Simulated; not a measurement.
# Ni2O2Si2, a composed functional: a self-consistent calculation at fixed positions

Program: an electronic-structure code (development build), plane waves with its own PAW datasets. The cell is a known structure type with other elements put in, at an estimated volume. It was generated, and needn't be a real material.

## Input

Lengths are in Å, energies in eV and positions fractional. Keys for the starting density, mixing and convergence are left out.

```yaml
crystal:
  lattice:
    - [3.33728957, 0.0, 0.0]
    - [0.0, 3.33728957, 0.0]
    - [0.0, 0.0, 7.51838281]
  atoms:
    - { symbol: Ni, position: [0.0, 0.5, 0.27], spin: 1.4 }
    - { symbol: Ni, position: [0.5, 0.0, 0.73], spin: -1.4 }
    - { symbol: O, position: [0.0, 0.5, 0.625] }
    - { symbol: O, position: [0.5, 0.0, 0.375] }
    - { symbol: Si, position: [0.0, 0.0, 0.0] }
    - { symbol: Si, position: [0.5, 0.5, 0.0] }
  symmetry: { detect: false, time_reversal: true }
kpoints:
  mp_grid: { grid: [3, 3, 1], shift: [0, 0, 0] }
magnetization:
  spin_polarized: true
scf:
  occupations: { method: fermi_dirac }
hamiltonian:
  pseudopotentials: { kind: paw }
  xc: { exchange: pbe, correlation: pbe, exx: { coeff: 0.119 } }
basis:
  ecutwfc: 420
```

## Result

The hybrid ran on the mesh above. Its free energy and density were then corrected to a 5×5×3 mesh, by adding the change that a PBE run showed between the two meshes.

- Free energy: -14076.4123 eV per cell, -2346.0687 eV per atom (its zero depends on the PAW datasets)
- Valence electrons: 56
- k-points at the start of the run: 5
- Spin: collinear
- Total spin moment of the cell: about 4.2 μB

Electrons near each atom are the smooth valence density's integral over a sphere (radii in Å: Ni 1.38, O 0.95, Si 1.40). The spheres may overlap, only waves up to 11 Å⁻¹ are summed, and the values aren't ionic charges. The spin moments are the program's own, from other spheres that don't overlap.

| Atom | Electrons | Spin moment, μB |
|---|---|---|
| Ni 1 | 17.02 | 1.29 |
| Ni 2 | 17.02 | 1.29 |
| O 3 | 5.31 | 0.91 |
| O 4 | 5.31 | 0.91 |
| Si 5 | 3.72 | 0.17 |
| Si 6 | 3.72 | 0.17 |

Long-wave Fourier components of the smooth valence density, as its integral over the cell times exp(-iG·r), in electrons:

| h k l | d, Å | Re | Im |
|---|---|---|---|
| 0 0 1 | 7.518 | -5.96 | 0.00 |
| 0 0 2 | 3.759 | -25.0 | 0.00 |
| 0 1 1 | 3.050 | -0.01 | 20.7 |
| 0 1 -1 | 3.050 | 0.01 | -20.7 |
| 1 0 1 | 3.050 | -0.01 | -20.7 |
| 1 0 -1 | 3.050 | 0.01 | 20.7 |
| 0 0 3 | 2.506 | 15.4 | 0.00 |
| 0 1 2 | 2.496 | -0.01 | 1.69 |
| 0 1 -2 | 2.496 | 0.01 | -1.69 |
| 1 0 2 | 2.496 | -0.01 | -1.69 |
| 1 0 -2 | 2.496 | 0.01 | 1.69 |
| 1 1 0 | 2.360 | -30.1 | 0.00 |
| 1 -1 0 | 2.360 | -30.2 | 0.01 |
| 1 1 1 | 2.252 | 7.95 | 0.00 |

This state isn't known to be the ground state.
